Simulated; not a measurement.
# Si4Zr2, PBE: a self-consistent calculation at fixed positions

Program: an electronic-structure code (development build), plane waves with its own PAW datasets. The cell is a slab in vacuum. It was generated, and needn't be a real material.

## Input

Lengths are in Å, energies in eV and positions fractional. Keys for the starting density, mixing and convergence are left out.

```yaml
crystal:
  lattice:
    - [7.548253, 0.0, 0.0]
    - [0.080194, 3.603533, 0.0]
    - [0.0, 0.0, 15.448701]
  atoms:
    - { symbol: Si, position: [0.070648, 0.74894, 0.048346] }
    - { symbol: Si, position: [0.885768, 0.261268, 0.01423] }
    - { symbol: Zr, position: [0.735141, 0.78938, 0.127566] }
    - { symbol: Zr, position: [0.127846, 0.25307, 0.167119] }
    - { symbol: Si, position: [0.406555, 0.753693, 0.201683] }
    - { symbol: Si, position: [0.450275, 0.251195, 0.095228] }
kpoints:
  mp_grid: { grid: [3, 5, 1], shift: [0.0, 0.5, 0.0] }
magnetization:
  spin_polarized: false
scf:
  occupations: { method: fermi_dirac }
  lower_state_search: "off"
hamiltonian:
  pseudopotentials: { kind: paw }
  xc: pbe
basis:
  ecutwfc: 420
```

## Result

- Free energy: -10908.0873 eV per cell, -1818.0146 eV per atom (its zero depends on the PAW datasets)
- Energy extrapolated to zero smearing: -10907.9819 eV per cell
- Valence electrons: 40
- k-points at the start of the run: 8
- Spin: not polarised

Electrons near each atom are the smooth valence density's integral over a sphere (radii in Å: Si 1.40, Zr 1.40). The spheres may overlap, only waves up to 11 Å⁻¹ are summed, and the values aren't ionic charges.

| Atom | Electrons |
|---|---|
| Si 1 | 3.53 |
| Si 2 | 3.40 |
| Zr 3 | 9.99 |
| Zr 4 | 10.09 |
| Si 5 | 3.31 |
| Si 6 | 3.31 |

Long-wave Fourier components of the smooth valence density, as its integral over the cell times exp(-iG·r), in electrons:

| h k l | d, Å | Re | Im |
|---|---|---|---|
| 0 0 1 | 15.449 | 25.6 | -25.6 |
| 0 0 2 | 7.724 | -1.15 | -27.2 |
| 1 0 0 | 7.546 | 5.82 | 0.79 |
| 1 0 1 | 6.781 | 3.19 | 0.57 |
| 1 0 -1 | 6.781 | 6.23 | 5.08 |
| 1 0 2 | 5.398 | 3.24 | 1.97 |
| 1 0 -2 | 5.398 | 0.40 | 7.69 |
| 0 0 3 | 5.150 | -14.6 | -9.99 |
| 1 0 3 | 4.254 | 4.69 | 1.15 |
| 1 0 -3 | 4.254 | -5.74 | 2.56 |
| 0 0 4 | 3.862 | -10.1 | 5.17 |
| 2 0 0 | 3.773 | -3.96 | -5.65 |
| 2 0 1 | 3.665 | -7.79 | 0.72 |
| 2 0 -1 | 3.665 | 2.98 | -6.35 |

This state isn't known to be the ground state.
